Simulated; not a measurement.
# BrBi2O4Yb, a composed functional: a self-consistent calculation at fixed positions

Program: an electronic-structure code (development build), plane waves with its own PAW datasets. The cell is strained, with displaced atoms. It was generated, and needn't be a real material.

## Input

Lengths are in Å, energies in eV and positions fractional. Keys for the starting density, mixing and convergence are left out.

```yaml
crystal:
  lattice:
    - [3.860771, 0.014749, 0.001103]
    - [0.014749, 3.813572, -0.002353]
    - [0.002616, -0.005582, 9.112597]
  atoms:
    - { symbol: Br, position: [0.97499, 0.010038, 0.486329] }
    - { symbol: Bi, position: [0.48382, 0.534119, 0.726326] }
    - { symbol: Bi, position: [0.498801, 0.476155, 0.264289] }
    - { symbol: O, position: [0.472572, 0.959701, 0.856149] }
    - { symbol: O, position: [0.017206, 0.533084, 0.871788] }
    - { symbol: O, position: [0.511845, 0.99455, 0.14371] }
    - { symbol: O, position: [0.986153, 0.479656, 0.139806] }
    - { symbol: Yb, position: [0.053155, 0.991135, 0.997387] }
kpoints:
  mp_grid: { grid: [5, 5, 2], shift: [0.5, 0.5, 0.5] }
magnetization:
  spin_polarized: false
scf:
  occupations: { method: fermi_dirac, width: 0.0176 }
  lower_state_search: standard
hamiltonian:
  pseudopotentials: { kind: paw }
  xc: { exchange: r2scan, correlation: pbe }
basis:
  ecutwfc: 500
```

## Result

- Free energy: -43693.4075 eV per cell, -5461.6759 eV per atom (its zero depends on the PAW datasets)
- Energy extrapolated to zero smearing: -43693.4019 eV per cell
- Valence electrons: 85
- k-points at the start of the run: 25
- Spin: not polarised

Electrons near each atom are the smooth valence density's integral over a sphere (radii in Å: Br 1.40, Bi 1.40, O 0.95, Yb 1.40). The spheres may overlap, only waves up to 11 Å⁻¹ are summed, and the values aren't ionic charges.

| Atom | Electrons |
|---|---|
| Br 1 | 6.13 |
| Bi 2 | 12.73 |
| Bi 3 | 12.74 |
| O 4 | 5.83 |
| O 5 | 5.75 |
| O 6 | 5.78 |
| O 7 | 5.75 |
| Yb 8 | 22.29 |

Long-wave Fourier components of the smooth valence density, as its integral over the cell times exp(-iG·r), in electrons:

| h k l | d, Å | Re | Im |
|---|---|---|---|
| 0 0 1 | 9.113 | 28.2 | -0.59 |
| 0 0 2 | 4.556 | -0.18 | 0.35 |
| 1 0 0 | 3.861 | 2.35 | -7.09 |
| 0 1 0 | 3.813 | 3.60 | 3.21 |
| 1 0 1 | 3.556 | 18.6 | -6.83 |
| 1 0 -1 | 3.554 | 13.3 | -6.57 |
| 0 1 -1 | 3.519 | 21.2 | 1.94 |
| 0 1 1 | 3.516 | 10.6 | 2.58 |
| 0 0 3 | 3.038 | 3.41 | 1.39 |
| 1 0 2 | 2.946 | 35.8 | -2.07 |
| 1 0 -2 | 2.945 | 32.1 | -5.92 |
| 0 1 -2 | 2.926 | 34.1 | -1.57 |
| 0 1 2 | 2.923 | 30.4 | 1.73 |
| 1 1 0 | 2.724 | 14.7 | -4.87 |

This state isn't known to be the ground state.
